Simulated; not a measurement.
# YO6In2Nb, PBE: a self-consistent calculation at fixed positions

Program: an electronic-structure code (development build), plane waves with its own PAW datasets. The cell is a known structure type with other elements put in, at an estimated volume. It was generated, and needn't be a real material.

## Input

Lengths are in Å, energies in eV and positions fractional. Keys for the starting density, mixing and convergence are left out.

```yaml
crystal:
  lattice:
    - [0.0, 4.022131, 4.022131]
    - [4.022131, 0.0, 4.022131]
    - [4.022131, 4.022131, 0.0]
  atoms:
    - { symbol: "Y", position: [0.0, 0.0, 0.0] }
    - { symbol: O, position: [0.7335, 0.2665, 0.2665] }
    - { symbol: O, position: [0.2665, 0.7335, 0.2665] }
    - { symbol: O, position: [0.2665, 0.7335, 0.7335] }
    - { symbol: O, position: [0.7335, 0.2665, 0.7335] }
    - { symbol: O, position: [0.2665, 0.2665, 0.7335] }
    - { symbol: O, position: [0.7335, 0.7335, 0.2665] }
    - { symbol: In, position: [0.25, 0.25, 0.25] }
    - { symbol: In, position: [0.75, 0.75, 0.75] }
    - { symbol: Nb, position: [0.5, 0.5, 0.5] }
kpoints:
  mp_grid: { grid: [4, 4, 4], shift: [0.0, 0.0, 0.0] }
magnetization:
  spin_polarized: false
scf:
  occupations: { method: fermi_dirac }
  lower_state_search: "off"
hamiltonian:
  pseudopotentials: { kind: paw }
  xc: pbe
basis:
  ecutwfc: 420
```

## Result

- Free energy: -23004.6763 eV per cell, -2300.4676 eV per atom (its zero depends on the PAW datasets)
- Energy extrapolated to zero smearing: -23004.6218 eV per cell
- Valence electrons: 86
- k-points at the start of the run: 8
- Spin: not polarised

Electrons near each atom are the smooth valence density's integral over a sphere (radii in Å: Y 1.40, O 0.95, In 1.40, Nb 1.40). The spheres may overlap, only waves up to 11 Å⁻¹ are summed, and the values aren't ionic charges.

| Atom | Electrons |
|---|---|
| Y 1 | 9.48 |
| O 2 | 5.77 |
| O 3 | 5.77 |
| O 4 | 5.77 |
| O 5 | 5.77 |
| O 6 | 5.77 |
| O 7 | 5.77 |
| In 8 | 11.10 |
| In 9 | 11.10 |
| Nb 10 | 13.16 |

Long-wave Fourier components of the smooth valence density, as its integral over the cell times exp(-iG·r), in electrons:

| h k l | d, Å | Re | Im |
|---|---|---|---|
| 0 0 1 | 4.644 | -5.05 | 0.00 |
| 0 1 0 | 4.644 | -5.05 | 0.00 |
| 1 0 0 | 4.644 | -5.05 | 0.00 |
| 1 1 1 | 4.644 | -5.05 | 0.00 |
| 0 1 1 | 4.022 | 7.85 | 0.00 |
| 1 0 1 | 4.022 | 7.85 | 0.00 |
| 1 1 0 | 4.022 | 7.85 | 0.00 |
| 0 1 -1 | 2.844 | 17.3 | 0.00 |
| 1 0 -1 | 2.844 | 17.3 | 0.00 |
| 1 1 2 | 2.844 | 17.3 | 0.00 |
| 1 2 1 | 2.844 | 17.3 | 0.00 |
| 1 -1 0 | 2.844 | 17.3 | 0.00 |
| 2 1 1 | 2.844 | 17.3 | 0.00 |
| 0 1 2 | 2.425 | -0.34 | 0.00 |

This state isn't known to be the ground state.
